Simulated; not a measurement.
# O4Mo2, a composed functional: a self-consistent calculation at fixed positions

Program: an electronic-structure code (development build), plane waves with its own PAW datasets. The cell is strained, with displaced atoms. It was generated, and needn't be a real material.

## Input

Lengths are in Å, energies in eV and positions fractional. Keys for the starting density, mixing and convergence are left out.

```yaml
crystal:
  lattice:
    - [4.808064, -0.066281, 0.091661]
    - [-0.066281, 4.871032, -0.019983]
    - [0.053204, -0.011599, 2.790285]
  atoms:
    - { symbol: O, position: [0.304833, 0.305349, 0.00881] }
    - { symbol: O, position: [0.19624, 0.803021, 0.491628] }
    - { symbol: O, position: [0.692118, 0.694633, 0.996733] }
    - { symbol: O, position: [0.80387, 0.192211, 0.499771] }
    - { symbol: Mo, position: [0.001298, 0.995056, 0.998787], spin: 2.0 }
    - { symbol: Mo, position: [0.504851, 0.498685, 0.503626], spin: -2.0 }
kpoints:
  mp_grid: { grid: [4, 4, 6], shift: [0, 0, 0] }
magnetization:
  spin_polarized: true
scf:
  occupations: { method: fermi_dirac }
hamiltonian:
  pseudopotentials: { kind: paw }
  xc:
    exchange: pbe
    correlation: pbe
    exx: { coeff: 0.214, omega: 0.146 }
basis:
  ecutwfc: 420
```

## Result

- Free energy: -12184.0632 eV per cell, -2030.6772 eV per atom (its zero depends on the PAW datasets)
- Energy extrapolated to zero smearing: -12184.0460 eV per cell
- Valence electrons: 52
- k-points at the start of the run: 52
- Spin: collinear
- Total spin moment of the cell: about -0.2 μB

Electrons near each atom are the smooth valence density's integral over a sphere (radii in Å: O 0.95, Mo 1.40). The spheres may overlap, only waves up to 11 Å⁻¹ are summed, and the values aren't ionic charges. The spin moments are the program's own, from other spheres that don't overlap.

| Atom | Electrons | Spin moment, μB |
|---|---|---|
| O 1 | 5.88 | -0.05 |
| O 2 | 5.85 | 0.04 |
| O 3 | 5.91 | -0.05 |
| O 4 | 5.84 | 0.04 |
| Mo 5 | 13.46 | 0.71 |
| Mo 6 | 13.56 | -0.81 |

Long-wave Fourier components of the smooth valence density, as the integral over the cell of the density times exp(-iG·r), in electrons:

| h k l | d, Å | Re | Im |
|---|---|---|---|
| 0 1 0 | 4.870 | 0.00 | 0.28 |
| 1 0 0 | 4.804 | -0.15 | 0.19 |
| 1 -1 0 | 3.467 | 19.4 | -0.46 |
| 1 1 0 | 3.374 | 19.1 | 0.08 |
| 0 0 1 | 2.789 | 0.00 | -0.17 |
| 1 0 1 | 2.453 | 6.27 | -0.37 |
| 0 2 0 | 2.435 | 0.29 | 0.30 |
| 0 1 -1 | 2.428 | 6.69 | 0.32 |
| 0 1 1 | 2.412 | 6.45 | 0.09 |
| 2 0 0 | 2.402 | 0.20 | -0.57 |
| 1 0 -1 | 2.373 | 6.84 | -0.13 |
| 1 -1 1 | 2.209 | 12.1 | 0.17 |
| 1 -2 0 | 2.196 | -8.21 | 0.02 |
| 2 -1 0 | 2.178 | -8.20 | 0.16 |

This state isn't known to be the ground state.
